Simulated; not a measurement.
# Be2, r2SCAN: a self-consistent calculation at fixed positions

Program: an electronic-structure code (development build), plane waves with its own PAW datasets. The cell is a known structure type with other elements put in, at an estimated volume. It was generated, and needn't be a real material.

## Input

Lengths are in Å, energies in eV and positions fractional. Keys for the starting density, mixing and convergence are left out.

```yaml
crystal:
  lattice:
    - [1.031977, 1.787437, 0.0]
    - [-1.031977, 1.787437, 0.0]
    - [0.0, 0.0, 3.892363]
  atoms:
    - { symbol: Be, position: [0.33333, 0.33334, 0.25] }
    - { symbol: Be, position: [0.66666, 0.66667, 0.75] }
kpoints:
  mp_grid: { grid: [10, 10, 5], shift: [0.0, 0.0, 0.0] }
magnetization:
  spin_polarized: false
scf:
  occupations: { method: fermi_dirac, width: 0.0469 }
  lower_state_search: "off"
hamiltonian:
  pseudopotentials: { kind: paw }
  xc: r2scan
basis:
  ecutwfc: 500
```

## Result

- Free energy: -186.2745 eV per cell, -93.1373 eV per atom (its zero depends on the PAW datasets)
- Energy extrapolated to zero smearing: -186.2732 eV per cell
- Valence electrons: 4
- k-points at the start of the run: 42
- Spin: not polarised

Electrons near each atom are the smooth valence density's integral over a sphere (radii in Å: Be 1.31). The spheres may overlap, only waves up to 11 Å⁻¹ are summed, and the values aren't ionic charges.

| Atom | Electrons |
|---|---|
| Be 1 | 2.67 |
| Be 2 | 2.67 |

Long-wave Fourier components of the smooth valence density, as its integral over the cell times exp(-iG·r), in electrons:

| h k l | d, Å | Re | Im |
|---|---|---|---|
| 0 0 2 | 1.946 | -0.16 | 0.00 |
| 0 1 0 | 1.787 | 0.03 | 0.00 |
| 1 1 0 | 1.787 | 0.03 | 0.00 |
| 1 0 0 | 1.787 | 0.03 | 0.00 |
| 0 1 1 | 1.624 | 0.14 | 0.00 |
| 0 1 -1 | 1.624 | -0.14 | 0.00 |
| 1 1 1 | 1.624 | -0.14 | 0.00 |
| 1 1 -1 | 1.624 | 0.14 | 0.00 |
| 1 0 1 | 1.624 | 0.14 | 0.00 |
| 1 0 -1 | 1.624 | -0.14 | 0.00 |
| 0 1 2 | 1.317 | -0.04 | 0.00 |
| 0 1 -2 | 1.317 | -0.04 | 0.00 |
| 1 1 2 | 1.317 | -0.04 | 0.00 |
| 1 1 -2 | 1.317 | -0.04 | 0.00 |

This state isn't known to be the ground state.
